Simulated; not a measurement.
# O6Sn4Mn4, PBE +U: a self-consistent calculation at fixed positions

Program: an electronic-structure code (development build), plane waves with its own PAW datasets. The cell is a known structure type with other elements put in, at an estimated volume. It was generated, and needn't be a real material.

## Input

Lengths are in Å, energies in eV and positions fractional. Keys for the starting density, mixing and convergence are left out.

```yaml
crystal:
  lattice:
    - [2.62362868, 1.51475513, 4.33995534]
    - [-2.62362868, 4.54425833, 0.0]
    - [2.62362868, 7.57376153, -4.33995534]
  atoms:
    - { symbol: O, position: [0.25, 0.0, 0.75] }
    - { symbol: O, position: [0.75, 0.0, 0.25] }
    - { symbol: O, position: [0.0, 0.0, 0.5] }
    - { symbol: O, position: [0.5, 0.0, 0.0] }
    - { symbol: O, position: [0.25, 0.5, 0.75] }
    - { symbol: O, position: [0.75, 0.5, 0.25] }
    - { symbol: Sn, position: [0.4702, 0.2351, 0.7649] }
    - { symbol: Sn, position: [0.9702, 0.2351, 0.2649] }
    - { symbol: Sn, position: [0.0298, 0.7649, 0.7351] }
    - { symbol: Sn, position: [0.5298, 0.7649, 0.2351] }
    - { symbol: Mn, position: [0.0, 0.0, 0.0] }
    - { symbol: Mn, position: [0.5, 0.0, 0.5] }
    - { symbol: Mn, position: [0.0, 0.5, 0.5] }
    - { symbol: Mn, position: [0.5, 0.5, 0.0] }
kpoints:
  mp_grid: { grid: [4, 4, 3], shift: [0.5, 0.5, 0.5] }
magnetization:
  spin_polarized: true
scf:
  occupations: { method: gaussian, width: 0.1325 }
hamiltonian:
  pseudopotentials: { kind: paw }
  xc: pbe
  hubbard:
    projectors: all-electron-ortho-atomic
    sites: [{ species: Mn, l: d, u_eff: 1.26 }]
basis:
  ecutwfc: 420
```

## Result

- Free energy: -43071.0756 eV per cell, -3076.5054 eV per atom (its zero depends on the PAW datasets)
- Energy extrapolated to zero smearing: -43071.0523 eV per cell
- Valence electrons: 152
- k-points at the start of the run: 24 (the crystal's symmetry wasn't imposed)
- Spin: collinear
- Total spin moment of the cell: about 0.0 μB

Electrons near each atom are the smooth valence density's integral over a sphere (radii in Å: O 0.95, Sn 1.40, Mn 1.40). The spheres may overlap, only waves up to 11 Å⁻¹ are summed, and the values aren't ionic charges. The spin moments are the program's own, from other spheres that don't overlap.

| Atom | Electrons | Spin moment, μB |
|---|---|---|
| O 1 | 6.06 | 0.00 |
| O 2 | 6.06 | 0.00 |
| O 3 | 6.06 | -0.04 |
| O 4 | 6.06 | 0.04 |
| O 5 | 6.06 | 0.00 |
| O 6 | 6.06 | 0.00 |
| Sn 7 | 14.07 | 0.00 |
| Sn 8 | 14.07 | 0.00 |
| Sn 9 | 14.07 | 0.00 |
| Sn 10 | 14.07 | 0.00 |
| Mn 11 | 13.77 | 4.33 |
| Mn 12 | 13.77 | -4.33 |
| Mn 13 | 13.79 | -4.13 |
| Mn 14 | 13.79 | 4.13 |

Long-wave Fourier components of the smooth valence density, as its integral over the cell times exp(-iG·r), in electrons:

| h k l | d, Å | Re | Im |
|---|---|---|---|
| 1 0 -1 | 4.340 | -42.2 | 0.00 |
| 0 1 0 | 4.290 | 14.0 | 0.00 |
| 1 0 1 | 4.290 | 14.0 | 0.00 |
| 0 1 2 | 4.290 | 14.0 | 0.00 |
| 1 1 1 | 3.726 | -1.44 | 0.00 |
| 0 0 2 | 3.726 | -1.35 | 0.00 |
| 1 -1 -1 | 3.726 | -1.44 | 0.00 |
| 1 1 -1 | 2.646 | 56.7 | 0.00 |
| 2 0 0 | 2.646 | 56.7 | 0.00 |
| 1 -1 -3 | 2.646 | 56.7 | 0.00 |
| 0 2 2 | 2.624 | 58.6 | 0.00 |
| 1 1 3 | 2.624 | 58.8 | 0.00 |
| 1 -1 1 | 2.624 | 58.8 | 0.00 |
| 2 1 0 | 2.259 | 17.9 | 0.00 |

This state isn't known to be the ground state.
